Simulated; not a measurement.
# AgO2Ca2Br2, PBE: a self-consistent calculation at fixed positions

Program: an electronic-structure code (development build), plane waves with its own PAW datasets. The cell is a known structure type with other elements put in, then strained and with its atoms displaced. It was generated, and needn't be a real material.

## Input

Lengths are in Å, energies in eV and positions fractional. Keys for the starting density, mixing and convergence are left out.

```yaml
crystal:
  lattice:
    - [-0.007694, 3.997794, 0.015282]
    - [3.938161, -0.007694, -0.011171]
    - [1.990117, 1.961008, -8.776364]
  atoms:
    - { symbol: Ag, position: [0.018009, 0.986994, 0.003045] }
    - { symbol: O, position: [0.483145, 0.008249, 0.99574] }
    - { symbol: O, position: [0.994541, 0.49454, 0.99934] }
    - { symbol: Ca, position: [0.426994, 0.430834, 0.178881] }
    - { symbol: Ca, position: [0.589341, 0.598337, 0.816153] }
    - { symbol: Br, position: [0.15646, 0.151706, 0.65358] }
    - { symbol: Br, position: [0.837713, 0.8459, 0.34068] }
kpoints:
  mp_grid: { grid: [5, 5, 2], shift: [0.0, 0.5, 0.0] }
magnetization:
  spin_polarized: false
scf:
  occupations: { method: fermi_dirac }
  lower_state_search: "off"
hamiltonian:
  pseudopotentials: { kind: paw }
  xc: pbe
basis:
  ecutwfc: 420
```

## Result

- Free energy: -17931.4826 eV per cell, -2561.6404 eV per atom (its zero depends on the PAW datasets)
- Energy extrapolated to zero smearing: -17931.4719 eV per cell
- Valence electrons: 65
- k-points at the start of the run: 26
- Spin: not polarised

Electrons near each atom are the smooth valence density's integral over a sphere (radii in Å: Ag 1.40, O 0.95, Ca 1.40, Br 1.40). The spheres may overlap, only waves up to 11 Å⁻¹ are summed, and the values aren't ionic charges.

| Atom | Electrons |
|---|---|
| Ag 1 | 18.91 |
| O 2 | 5.75 |
| O 3 | 5.73 |
| Ca 4 | 8.41 |
| Ca 5 | 8.40 |
| Br 6 | 6.10 |
| Br 7 | 6.11 |

Long-wave Fourier components of the smooth valence density, as its integral over the cell times exp(-iG·r), in electrons:

| h k l | d, Å | Re | Im |
|---|---|---|---|
| 0 0 1 | 8.778 | 30.2 | -0.17 |
| 0 0 2 | 4.389 | 13.2 | -0.69 |
| 1 0 0 | 3.904 | 7.43 | -1.31 |
| 1 0 1 | 3.891 | 7.09 | -1.87 |
| 0 1 1 | 3.847 | 6.67 | 1.51 |
| 0 1 0 | 3.838 | 7.78 | 1.85 |
| 1 0 -1 | 3.313 | 7.37 | -1.54 |
| 1 0 2 | 3.289 | 8.86 | -2.97 |
| 0 1 2 | 3.276 | 8.81 | -0.04 |
| 0 1 -1 | 3.259 | 7.57 | 0.77 |
| 0 0 3 | 2.926 | 15.8 | -0.51 |
| 1 -1 0 | 2.811 | 18.8 | -2.52 |
| 1 1 1 | 2.800 | 18.6 | -2.37 |
| 1 -1 -1 | 2.684 | 4.87 | -2.42 |

This state isn't known to be the ground state.
